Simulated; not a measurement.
# As2O6Ba6B2, PBE: a self-consistent calculation at fixed positions

Program: an electronic-structure code (development build), plane waves with its own PAW datasets. The cell matches entry 8103921 of the Crystallography Open Database, at 1.040 times its volume per atom.

## Input

Lengths are in Å, energies in eV and positions fractional. Keys for the starting density, mixing and convergence are left out.

```yaml
crystal:
  lattice:
    - [5.59986, 0.0, 0.0]
    - [-2.79993, 4.849623, 0.0]
    - [0.0, 0.0, 13.782868]
  atoms:
    - { symbol: As, position: [0.0, 0.0, 0.0] }
    - { symbol: As, position: [0.0, 0.0, 0.5] }
    - { symbol: O, position: [0.5225, 0.045, 0.25] }
    - { symbol: O, position: [0.4775, 0.5225, 0.75] }
    - { symbol: O, position: [0.955, 0.4775, 0.25] }
    - { symbol: O, position: [0.4775, 0.955, 0.75] }
    - { symbol: O, position: [0.5225, 0.4775, 0.25] }
    - { symbol: O, position: [0.045, 0.5225, 0.75] }
    - { symbol: Ba, position: [0.33333, 0.66667, 0.09945] }
    - { symbol: Ba, position: [0.66666, 0.33333, 0.59945] }
    - { symbol: Ba, position: [0.33333, 0.66667, 0.40055] }
    - { symbol: Ba, position: [0.66667, 0.33334, 0.90055] }
    - { symbol: B, position: [0.33333, 0.66667, 0.75] }
    - { symbol: B, position: [0.66666, 0.33333, 0.25] }
    - { symbol: Ba, position: [0.0, 0.0, 0.25] }
    - { symbol: Ba, position: [0.0, 0.0, 0.75] }
kpoints:
  mp_grid: { grid: [4, 4, 2], shift: [0.0, 0.0, 0.0] }
magnetization:
  spin_polarized: false
scf:
  occupations: { method: gaussian, width: 0.0856 }
  lower_state_search: "off"
hamiltonian:
  pseudopotentials: { kind: paw }
  xc: pbe
basis:
  ecutwfc: 420
```

## Result

- Free energy: -49147.9139 eV per cell, -3071.7446 eV per atom (its zero depends on the PAW datasets)
- Energy extrapolated to zero smearing: -49147.9139 eV per cell
- Valence electrons: 132
- k-points at the start of the run: 8
- Spin: not polarised

Electrons near each atom are the smooth valence density's integral over a sphere (radii in Å: As 1.40, O 0.95, Ba 1.40, B 1.15). The spheres may overlap, only waves up to 11 Å⁻¹ are summed, and the values aren't ionic charges.

| Atom | Electrons |
|---|---|
| As 1 | 14.00 |
| As 2 | 14.00 |
| O 3 | 5.82 |
| O 4 | 5.82 |
| O 5 | 5.82 |
| O 6 | 5.82 |
| O 7 | 5.82 |
| O 8 | 5.82 |
| Ba 9 | 7.35 |
| Ba 10 | 7.35 |
| Ba 11 | 7.35 |
| Ba 12 | 7.35 |
| B 13 | 5.10 |
| B 14 | 5.10 |
| Ba 15 | 7.40 |
| Ba 16 | 7.40 |

Long-wave Fourier components of the smooth valence density, as the integral over the cell of the density times exp(-iG·r), in electrons:

| h k l | d, Å | Re | Im |
|---|---|---|---|
| 0 0 2 | 6.891 | -17.6 | 0.00 |
| 0 1 0 | 4.850 | 12.8 | 0.00 |
| 1 0 0 | 4.850 | 12.8 | 0.00 |
| 1 -1 0 | 4.850 | 12.8 | 0.00 |
| 0 1 1 | 4.575 | 2.70 | 0.00 |
| 0 1 -1 | 4.575 | -2.70 | 0.00 |
| 1 0 1 | 4.575 | -2.70 | 0.00 |
| 1 0 -1 | 4.575 | 2.70 | 0.00 |
| 1 -1 1 | 4.575 | 2.70 | 0.00 |
| 1 -1 -1 | 4.575 | -2.70 | 0.00 |
| 0 1 2 | 3.966 | 22.6 | 0.00 |
| 0 1 -2 | 3.966 | 22.6 | 0.00 |
| 1 0 2 | 3.966 | 22.6 | 0.00 |
| 1 0 -2 | 3.966 | 22.6 | 0.00 |

This state isn't known to be the ground state.
